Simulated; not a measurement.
# Tl2Ni2Pr, a composed functional: a self-consistent calculation at fixed positions

Program: an electronic-structure code (development build), plane waves with its own PAW datasets. The cell is a known structure type with other elements put in, at an estimated volume. It was generated, and needn't be a real material.

## Input

Lengths are in Å, energies in eV and positions fractional. Keys for the starting density, mixing and convergence are left out.

```yaml
crystal:
  lattice:
    - [0.0, 4.43463, 0.0]
    - [4.43463, 0.0, 0.0]
    - [2.217315, 2.217315, -5.273999]
  atoms:
    - { symbol: Tl, position: [0.3708, 0.3708, 0.2584] }
    - { symbol: Tl, position: [0.6292, 0.6292, 0.7416] }
    - { symbol: Ni, position: [0.25, 0.75, 0.5] }
    - { symbol: Ni, position: [0.75, 0.25, 0.5] }
    - { symbol: Pr, position: [0.0, 0.0, 0.0] }
kpoints:
  mp_grid: { grid: [5, 5, 4], shift: [0.5, 0.5, 0.0] }
magnetization:
  spin_polarized: false
scf:
  occupations: { method: gaussian, width: 0.1661 }
  lower_state_search: standard
hamiltonian:
  pseudopotentials: { kind: paw }
  xc: { exchange: r2scan, correlation: pbe }
basis:
  ecutwfc: 500
```

## Result

- Free energy: -41549.0519 eV per cell, -8309.8104 eV per atom (its zero depends on the PAW datasets)
- Energy extrapolated to zero smearing: -41548.9360 eV per cell
- Valence electrons: 75
- k-points at the start of the run: 51 (the crystal's symmetry wasn't imposed)
- Spin: not polarised

Electrons near each atom are the smooth valence density's integral over a sphere (radii in Å: Tl 1.40, Ni 1.38, Pr 1.40). The spheres may overlap, only waves up to 11 Å⁻¹ are summed, and the values aren't ionic charges.

| Atom | Electrons |
|---|---|
| Tl 1 | 11.61 |
| Tl 2 | 11.61 |
| Ni 3 | 17.62 |
| Ni 4 | 17.62 |
| Pr 5 | 10.27 |

Long-wave Fourier components of the smooth valence density, as its integral over the cell times exp(-iG·r), in electrons:

| h k l | d, Å | Re | Im |
|---|---|---|---|
| 0 0 1 | 5.274 | -24.3 | 0.00 |
| 0 1 0 | 4.088 | -4.60 | 0.00 |
| 0 1 1 | 4.088 | -4.60 | 0.00 |
| 1 0 0 | 4.088 | -4.60 | 0.00 |
| 1 0 1 | 4.088 | -4.60 | 0.00 |
| 1 1 1 | 3.136 | -7.56 | 0.00 |
| 1 -1 0 | 3.136 | -7.56 | 0.00 |
| 0 1 2 | 2.755 | 14.4 | 0.00 |
| 0 1 -1 | 2.755 | 14.4 | 0.00 |
| 1 0 2 | 2.755 | 14.4 | 0.00 |
| 1 0 -1 | 2.755 | 14.4 | 0.00 |
| 1 1 0 | 2.695 | 29.9 | 0.00 |
| 1 1 2 | 2.695 | 29.9 | 0.00 |
| 1 -1 1 | 2.695 | 29.9 | 0.00 |

This state isn't known to be the ground state.
